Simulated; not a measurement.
# Sb2Na2Ti2O, r2SCAN: a self-consistent calculation at fixed positions

Program: an electronic-structure code (development build), plane waves with its own PAW datasets. The cell is strained, with displaced atoms. It was generated, and needn't be a real material.

## Input

Lengths are in Å, energies in eV and positions fractional. Keys for the starting density, mixing and convergence are left out.

```yaml
crystal:
  lattice:
    - [0.038984, 4.24522, 0.045619]
    - [4.139907, 0.038984, -0.001502]
    - [2.092441, 2.051152, -8.410767]
  atoms:
    - { symbol: Sb, position: [0.101973, 0.087138, 0.761579] }
    - { symbol: Sb, position: [0.881188, 0.837902, 0.234249] }
    - { symbol: Na, position: [0.266922, 0.329251, 0.345286] }
    - { symbol: Na, position: [0.65612, 0.758829, 0.638685] }
    - { symbol: Ti, position: [0.517698, 0.975126, 0.985148] }
    - { symbol: Ti, position: [0.033785, 0.490296, 0.004113] }
    - { symbol: O, position: [0.519688, 0.49613, 0.9853] }
kpoints:
  mp_grid: { grid: [4, 5, 2], shift: [0.5, 0.0, 0.0] }
magnetization:
  spin_polarized: false
scf:
  occupations: { method: fermi_dirac }
  lower_state_search: "off"
hamiltonian:
  pseudopotentials: { kind: paw }
  xc: r2scan
basis:
  ecutwfc: 500
```

## Result

- Free energy: -21558.3672 eV per cell, -3079.7667 eV per atom (its zero depends on the PAW datasets)
- Energy extrapolated to zero smearing: -21558.3072 eV per cell
- Valence electrons: 78
- k-points at the start of the run: 20
- Spin: not polarised

Electrons near each atom are the smooth valence density's integral over a sphere (radii in Å: Sb 1.40, Na 1.40, Ti 1.40, O 0.95). The spheres may overlap, only waves up to 11 Å⁻¹ are summed, and the values aren't ionic charges.

| Atom | Electrons |
|---|---|
| Sb 1 | 13.32 |
| Sb 2 | 13.30 |
| Na 3 | 8.30 |
| Na 4 | 8.30 |
| Ti 5 | 11.03 |
| Ti 6 | 10.97 |
| O 7 | 5.74 |

Long-wave Fourier components of the smooth valence density, as its integral over the cell times exp(-iG·r), in electrons:

| h k l | d, Å | Re | Im |
|---|---|---|---|
| 0 0 1 | 8.431 | 20.0 | 0.80 |
| 0 0 2 | 4.216 | -3.37 | 1.17 |
| 1 0 0 | 4.137 | 7.04 | -0.58 |
| 1 0 1 | 4.095 | 2.53 | -3.09 |
| 0 1 1 | 4.021 | 1.74 | 7.60 |
| 0 1 0 | 4.019 | 6.91 | 5.29 |
| 1 0 -1 | 3.423 | -2.83 | 3.28 |
| 1 0 2 | 3.352 | -4.55 | 0.70 |
| 0 1 2 | 3.335 | -2.32 | -3.70 |
| 0 1 -1 | 3.332 | -4.91 | -6.65 |
| 1 1 1 | 2.991 | 19.6 | 5.76 |
| 1 -1 0 | 2.936 | 19.1 | 6.45 |
| 1 1 0 | 2.832 | -18.9 | 1.16 |
| 0 0 3 | 2.811 | 25.2 | 4.20 |

This state isn't known to be the ground state.
